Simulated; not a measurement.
# Cl8Sn4, PBEsol: a self-consistent calculation at fixed positions

Program: an electronic-structure code (development build), plane waves with its own PAW datasets. The cell is a slab in vacuum. It was generated, and needn't be a real material.

## Input

Lengths are in Å, energies in eV and positions fractional. Keys for the starting density, mixing and convergence are left out.

```yaml
crystal:
  lattice:
    - [9.01208, 0.0, 0.0]
    - [0.165833, -7.671095, 0.0]
    - [0.0, 0.0, 19.32449716]
  atoms:
    - { symbol: Cl, position: [0.85533, 0.023357, 0.44799309] }
    - { symbol: Cl, position: [0.159763, 0.007011, 0.55869469] }
    - { symbol: Cl, position: [0.66286, 0.521233, 0.44898915] }
    - { symbol: Cl, position: [0.347644, 0.483338, 0.55591465] }
    - { symbol: Cl, position: [0.079968, 0.637642, 0.43985621] }
    - { symbol: Cl, position: [0.917415, 0.384371, 0.55686296] }
    - { symbol: Cl, position: [0.434001, 0.142634, 0.45113984] }
    - { symbol: Cl, position: [0.568632, 0.862879, 0.55788229] }
    - { symbol: Sn, position: [0.061855, 0.258718, 0.44795084] }
    - { symbol: Sn, position: [0.901555, 0.783299, 0.56014379] }
    - { symbol: Sn, position: [0.426189, 0.737083, 0.44073534] }
    - { symbol: Sn, position: [0.587823, 0.29302, 0.54723658] }
kpoints:
  mp_grid: { grid: [2, 3, 1], shift: [0.5, 0.5, 0.0] }
magnetization:
  spin_polarized: false
scf:
  occupations: { method: fermi_dirac }
  lower_state_search: "off"
hamiltonian:
  pseudopotentials: { kind: paw }
  xc: pbesol
efield:
  axis: 3
  dipole_correction: true
basis:
  ecutwfc: 420
```

## Result

- Free energy: -32294.6971 eV per cell, -2691.2248 eV per atom (its zero depends on the PAW datasets)
- Energy extrapolated to zero smearing: -32294.6971 eV per cell
- Valence electrons: 112
- k-points at the start of the run: 3
- Spin: not polarised

Electrons near each atom are the smooth valence density's integral over a sphere (radii in Å: Cl 1.28, Sn 1.40). The spheres may overlap, only waves up to 11 Å⁻¹ are summed, and the values aren't ionic charges.

| Atom | Electrons |
|---|---|
| Cl 1 | 6.16 |
| Cl 2 | 6.10 |
| Cl 3 | 6.17 |
| Cl 4 | 6.14 |
| Cl 5 | 6.12 |
| Cl 6 | 6.16 |
| Cl 7 | 6.16 |
| Cl 8 | 6.12 |
| Sn 9 | 11.91 |
| Sn 10 | 11.80 |
| Sn 11 | 11.84 |
| Sn 12 | 11.98 |

Long-wave Fourier components of the smooth valence density, as its integral over the cell times exp(-iG·r), in electrons:

| h k l | d, Å | Re | Im |
|---|---|---|---|
| 0 0 1 | 19.325 | -104 | 0.42 |
| 0 0 2 | 9.662 | 80.6 | -0.64 |
| 1 0 0 | 9.010 | -0.23 | 3.49 |
| 1 0 1 | 8.166 | -4.45 | -3.15 |
| 1 0 -1 | 8.166 | 5.38 | -3.64 |
| 0 1 0 | 7.671 | -3.10 | -0.51 |
| 0 1 1 | 7.130 | 2.82 | 1.86 |
| 0 1 -1 | 7.130 | 3.00 | 0.31 |
| 1 0 2 | 6.590 | 7.82 | 2.83 |
| 1 0 -2 | 6.590 | -9.97 | 3.39 |
| 0 0 3 | 6.441 | -49.1 | 0.56 |
| 0 1 2 | 6.008 | -2.21 | -3.84 |
| 0 1 -2 | 6.008 | -2.55 | -1.33 |
| 1 1 0 | 5.904 | 3.71 | -2.63 |

This state isn't known to be the ground state.
